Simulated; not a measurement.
# PaO2, r2SCAN: a self-consistent calculation at fixed positions

Program: an electronic-structure code (development build), plane waves with its own PAW datasets. The cell matches entry 1539308 of the Crystallography Open Database, at 1.029 times its volume per atom.

## Input

Lengths are in Å, energies in eV and positions fractional. Keys for the starting density, mixing and convergence are left out.

```yaml
crystal:
  lattice:
    - [0.0, 2.785177, 2.785177]
    - [2.785177, 0.0, 2.785177]
    - [2.785177, 2.785177, 0.0]
  atoms:
    - { symbol: Pa, position: [0.0, 0.0, 0.0] }
    - { symbol: O, position: [0.25, 0.25, 0.25] }
    - { symbol: O, position: [0.75, 0.75, 0.75] }
kpoints:
  mp_grid: { grid: [6, 6, 6], shift: [0.0, 0.0, 0.0] }
magnetization:
  spin_polarized: false
scf:
  occupations: { method: methfessel_paxton, width: 0.2891 }
  lower_state_search: "off"
hamiltonian:
  pseudopotentials: { kind: paw }
  xc: r2scan
basis:
  ecutwfc: 500
```

## Result

- Free energy: -14800.8923 eV per cell, -4933.6308 eV per atom (its zero depends on the PAW datasets)
- Energy extrapolated to zero smearing: -14800.8994 eV per cell
- Valence electrons: 25
- k-points at the start of the run: 16
- Spin: not polarised

Electrons near each atom are the smooth valence density's integral over a sphere (radii in Å: Pa 1.40, O 0.95). The spheres may overlap, only waves up to 11 Å⁻¹ are summed, and the values aren't ionic charges.

| Atom | Electrons |
|---|---|
| Pa 1 | 9.64 |
| O 2 | 5.75 |
| O 3 | 5.75 |

Long-wave Fourier components of the smooth valence density, as its integral over the cell times exp(-iG·r), in electrons:

| h k l | d, Å | Re | Im |
|---|---|---|---|
| 0 0 1 | 3.216 | 5.29 | 0.00 |
| 0 1 0 | 3.216 | 5.29 | 0.00 |
| 1 0 0 | 3.216 | 5.29 | 0.00 |
| 1 1 1 | 3.216 | 5.29 | 0.00 |
| 0 1 1 | 2.785 | -4.51 | 0.00 |
| 1 0 1 | 2.785 | -4.51 | 0.00 |
| 1 1 0 | 2.785 | -4.51 | 0.00 |
| 1 2 1 | 1.969 | 7.57 | 0.00 |
| 2 1 1 | 1.969 | 7.57 | 0.00 |
| 0 1 -1 | 1.969 | 7.57 | 0.00 |
| 1 0 -1 | 1.969 | 7.57 | 0.00 |
| 1 1 2 | 1.969 | 7.57 | 0.00 |
| 1 -1 0 | 1.969 | 7.57 | 0.00 |
| 0 1 2 | 1.679 | 0.71 | 0.00 |

This state isn't known to be the ground state.
